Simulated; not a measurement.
# Sm2Au4, PBE +U: a self-consistent calculation at fixed positions

Program: an electronic-structure code (development build), plane waves with its own PAW datasets. The cell is a known structure type with other elements put in, at an estimated volume. It was generated, and needn't be a real material.

## Input

Lengths are in Å, energies in eV and positions fractional. Keys for the starting density, mixing and convergence are left out.

```yaml
crystal:
  lattice:
    - [3.72612652, 3.72612652, 0.0]
    - [-3.72612652, 3.72612652, 0.0]
    - [1.86306376, 1.86306376, -4.75986901]
  atoms:
    - { symbol: Sm, position: [0.0, 0.0, 0.0], spin: 5.0 }
    - { symbol: Sm, position: [0.5, 0.5, 0.0], spin: 5.0 }
    - { symbol: Au, position: [0.35, 0.0, 0.3] }
    - { symbol: Au, position: [0.85, 0.5, 0.3] }
    - { symbol: Au, position: [0.15, 0.5, 0.7] }
    - { symbol: Au, position: [0.65, 0.0, 0.7] }
kpoints:
  mp_grid: { grid: [4, 4, 4], shift: [0.0, 0.5, 0.5] }
magnetization:
  spin_polarized: true
scf:
  occupations: { method: cold, width: 0.2574 }
hamiltonian:
  pseudopotentials: { kind: paw }
  xc: pbe
  hubbard:
    projectors: all-electron-ortho-atomic
    sites: [{ species: Sm, l: f, u_eff: 7.29 }]
basis:
  ecutwfc: 420
```

## Result

- Free energy: -69088.0913 eV per cell, -11514.6819 eV per atom (its zero depends on the PAW datasets)
- Energy extrapolated to zero smearing: -69088.0910 eV per cell
- Valence electrons: 108
- k-points at the start of the run: 32 (the crystal's symmetry wasn't imposed)
- Spin: collinear
- Total spin moment of the cell: about 12.2 μB

Electrons near each atom are the smooth valence density's integral over a sphere (radii in Å: Sm 1.40, Au 1.40). The spheres may overlap, only waves up to 11 Å⁻¹ are summed, and the values aren't ionic charges. The spin moments are the program's own, from other spheres that don't overlap.

| Atom | Electrons | Spin moment, μB |
|---|---|---|
| Sm 1 | 13.99 | 5.85 |
| Sm 2 | 13.99 | 5.85 |
| Au 3 | 17.87 | -0.01 |
| Au 4 | 17.87 | -0.01 |
| Au 5 | 17.87 | -0.01 |
| Au 6 | 17.87 | -0.01 |

Long-wave Fourier components of the smooth valence density, as the integral over the cell of the density times exp(-iG·r), in electrons:

| h k l | d, Å | Re | Im |
|---|---|---|---|
| 0 0 1 | 4.760 | 5.25 | 0.00 |
| 1 1 1 | 3.470 | -10.9 | 0.00 |
| 1 -1 1 | 3.470 | -10.9 | 0.00 |
| 1 1 0 | 3.470 | -10.9 | 0.00 |
| 1 -1 0 | 3.470 | -10.9 | 0.00 |
| 0 2 0 | 2.635 | 56.7 | 0.00 |
| 2 0 1 | 2.635 | 56.7 | 0.00 |
| 1 1 2 | 2.416 | 49.3 | 0.00 |
| 1 -1 2 | 2.416 | 49.3 | 0.00 |
| 1 1 -1 | 2.416 | 49.3 | 0.00 |
| 1 -1 -1 | 2.416 | 49.3 | 0.00 |
| 0 0 2 | 2.380 | -16.0 | 0.00 |
| 2 0 2 | 2.305 | 2.48 | 0.00 |
| 0 2 1 | 2.305 | 2.48 | 0.00 |

This state isn't known to be the ground state. An open f shell has many self-consistent states, and a run often ends in a higher one.
